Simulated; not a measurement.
# N2C, PBE: a self-consistent calculation at fixed positions

Program: an electronic-structure code (development build), plane waves with its own PAW datasets. The cell is a known structure type with other elements put in, at an estimated volume. It was generated, and needn't be a real material.

## Input

Lengths are in Å, energies in eV and positions fractional. Keys for the starting density, mixing and convergence are left out.

```yaml
crystal:
  lattice:
    - [0.0, 2.492221, 2.492221]
    - [2.492221, 0.0, 2.492221]
    - [2.492221, 2.492221, 0.0]
  atoms:
    - { symbol: "N", position: [0.25, 0.25, 0.25] }
    - { symbol: "N", position: [0.75, 0.75, 0.75] }
    - { symbol: C, position: [0.0, 0.0, 0.0] }
kpoints:
  mp_grid: { grid: [6, 6, 6], shift: [0.0, 0.0, 0.0] }
magnetization:
  spin_polarized: false
scf:
  occupations: { method: methfessel_paxton, width: 0.1361 }
  lower_state_search: "off"
hamiltonian:
  pseudopotentials: { kind: paw }
  xc: pbe
basis:
  ecutwfc: 420
```

## Result

- Free energy: -1006.2723 eV per cell, -335.4241 eV per atom (its zero depends on the PAW datasets)
- Energy extrapolated to zero smearing: -1006.2723 eV per cell
- Valence electrons: 14
- k-points at the start of the run: 16
- Spin: not polarised

Electrons near each atom are the smooth valence density's integral over a sphere (radii in Å: N 1.02, C 1.06). The spheres may overlap, only waves up to 11 Å⁻¹ are summed, and the values aren't ionic charges.

| Atom | Electrons |
|---|---|
| N 1 | 4.21 |
| N 2 | 4.21 |
| C 3 | 3.02 |

Long-wave Fourier components of the smooth valence density, as its integral over the cell times exp(-iG·r), in electrons:

| h k l | d, Å | Re | Im |
|---|---|---|---|
| 0 0 1 | 2.878 | 1.97 | 0.00 |
| 0 1 0 | 2.878 | 1.97 | 0.00 |
| 1 0 0 | 2.878 | 1.97 | 0.00 |
| 1 1 1 | 2.878 | 1.97 | 0.00 |
| 0 1 1 | 2.492 | -3.67 | 0.00 |
| 1 0 1 | 2.492 | -3.67 | 0.00 |
| 1 1 0 | 2.492 | -3.67 | 0.00 |
| 0 1 -1 | 1.762 | 3.64 | 0.00 |
| 1 0 -1 | 1.762 | 3.64 | 0.00 |
| 1 1 2 | 1.762 | 3.64 | 0.00 |
| 1 -1 0 | 1.762 | 3.64 | 0.00 |
| 1 2 1 | 1.762 | 3.64 | 0.00 |
| 2 1 1 | 1.762 | 3.64 | 0.00 |
| 0 1 2 | 1.503 | 0.34 | 0.00 |

This state isn't known to be the ground state.
